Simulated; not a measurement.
# STi, a composed functional: a self-consistent calculation at fixed positions

Program: an electronic-structure code (development build), plane waves with its own PAW datasets. The cell is a known structure type with other elements put in, then strained and with its atoms displaced. It was generated, and needn't be a real material.

## Input

Lengths are in Å, energies in eV and positions fractional. Keys for the starting density, mixing and convergence are left out.

```yaml
crystal:
  lattice:
    - [3.309663, 0.090853, -0.036242]
    - [-1.57615, 2.654656, 0.06615]
    - [-0.03462, 0.052976, 3.232108]
  atoms:
    - { symbol: S, position: [0.341038, 0.68843, 0.491709] }
    - { symbol: Ti, position: [0.025591, 0.030701, 0.007045], spin: 1.0 }
kpoints:
  mp_grid: { grid: [4, 4, 3], shift: [0, 0, 0] }
magnetization:
  spin_polarized: true
scf:
  occupations: { method: gaussian, width: 0.0438 }
hamiltonian:
  pseudopotentials: { kind: paw }
  xc:
    exchange: pbe
    correlation: pbe
    exx: { coeff: 0.371, omega: 0.235 }
basis:
  ecutwfc: 420
```

## Result

The hybrid ran on the mesh above. Its free energy and density were then corrected to a 6×7×6 mesh, by adding the change that a PBE run showed between the two meshes.

- Free energy: -3404.7564 eV per cell, -1702.3782 eV per atom (its zero depends on the PAW datasets)
- Valence electrons: 18
- k-points at the start of the run: 26
- Spin: collinear, with every site's spin moment under 0.01 μB

Electrons near each atom are the smooth valence density's integral over a sphere (radii in Å: S 1.32, Ti 1.40). The spheres may overlap, only waves up to 11 Å⁻¹ are summed, and the values aren't ionic charges.

| Atom | Electrons |
|---|---|
| S 1 | 5.73 |
| Ti 2 | 11.15 |

Long-wave Fourier components of the smooth valence density, as its integral over the cell times exp(-iG·r), in electrons:

| h k l | d, Å | Re | Im |
|---|---|---|---|
| 0 0 1 | 3.230 | 4.75 | -0.51 |
| 1 0 0 | 2.892 | 5.59 | -3.17 |
| 1 -1 0 | 2.749 | 5.38 | 1.97 |
| 0 1 0 | 2.696 | 5.59 | 0.65 |
| 1 0 -1 | 2.156 | 5.84 | 0.34 |
| 1 0 1 | 2.153 | 5.63 | -0.06 |
| 1 -1 -1 | 2.133 | 5.69 | -0.56 |
| 0 1 1 | 2.106 | 5.33 | -2.15 |
| 1 -1 1 | 2.056 | 5.42 | -0.81 |
| 0 1 -1 | 2.035 | 5.01 | -1.56 |
| 2 -1 0 | 1.653 | 3.75 | -0.44 |
| 1 1 0 | 1.618 | 3.39 | -1.21 |
| 0 0 2 | 1.615 | 3.58 | -0.29 |
| 1 -2 0 | 1.542 | 3.09 | 0.70 |

This state isn't known to be the ground state.
